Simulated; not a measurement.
# PBO4, HSE06: a self-consistent calculation at fixed positions

Program: an electronic-structure code (development build), plane waves with its own PAW datasets. The cell is strained, with displaced atoms. It was generated, and needn't be a real material.

## Input

Lengths are in Å, energies in eV and positions fractional. Keys for the starting density, mixing and convergence are left out.

```yaml
crystal:
  lattice:
    - [-0.021879, 4.487054, -0.042789]
    - [4.428791, -0.021879, 0.044299]
    - [2.169505, 2.265381, -3.397487]
  atoms:
    - { symbol: P, position: [0.978444, 0.008588, 0.017618] }
    - { symbol: B, position: [0.744456, 0.251189, 0.496385] }
    - { symbol: O, position: [0.421163, 0.287951, 0.71503] }
    - { symbol: O, position: [0.735023, 0.132902, 0.255092] }
    - { symbol: O, position: [0.868411, 0.969902, 0.748552] }
    - { symbol: O, position: [0.019579, 0.618087, 0.229408] }
kpoints:
  mp_grid: { grid: [3, 3, 3], shift: [0, 0, 0] }
magnetization:
  spin_polarized: false
scf:
  occupations: { method: fermi_dirac }
hamiltonian:
  pseudopotentials: { kind: paw }
  xc: hse06
basis:
  ecutwfc: 420
```

## Result

The hybrid ran on the mesh above. Its free energy and density were then corrected to a 5×5×5 mesh, by adding the change that a PBE run showed between the two meshes.

- Free energy: -3183.8748 eV per cell, -530.6458 eV per atom (its zero depends on the PAW datasets)
- Valence electrons: 32
- k-points at the start of the run: 14
- Spin: not polarised

Electrons near each atom are the smooth valence density's integral over a sphere (radii in Å: P 1.39, B 1.15, O 0.95). The spheres may overlap, only waves up to 11 Å⁻¹ are summed, and the values aren't ionic charges.

| Atom | Electrons |
|---|---|
| P 1 | 8.56 |
| B 2 | 4.96 |
| O 3 | 5.96 |
| O 4 | 6.14 |
| O 5 | 5.89 |
| O 6 | 5.94 |

Long-wave Fourier components of the smooth valence density, as its integral over the cell times exp(-iG·r), in electrons:

| h k l | d, Å | Re | Im |
|---|---|---|---|
| 1 0 1 | 3.777 | 6.83 | -6.56 |
| 0 1 0 | 3.744 | 5.48 | -5.77 |
| 1 0 0 | 3.712 | 5.48 | 7.36 |
| 0 1 1 | 3.676 | 5.13 | 6.78 |
| 0 0 1 | 3.397 | -0.07 | -0.27 |
| 1 -1 0 | 3.167 | -0.24 | -0.39 |
| 1 1 1 | 3.137 | -1.23 | 0.42 |
| 1 -1 1 | 2.349 | 1.12 | 11.8 |
| 1 1 0 | 2.305 | 2.47 | 12.2 |
| 1 1 2 | 2.304 | 2.07 | -10.6 |
| 1 -1 -1 | 2.285 | -0.26 | -10.6 |
| 2 0 1 | 2.243 | -6.48 | 1.18 |
| 0 2 1 | 2.214 | -7.87 | -0.58 |
| 1 0 2 | 2.038 | -2.91 | -3.04 |

This state isn't known to be the ground state.
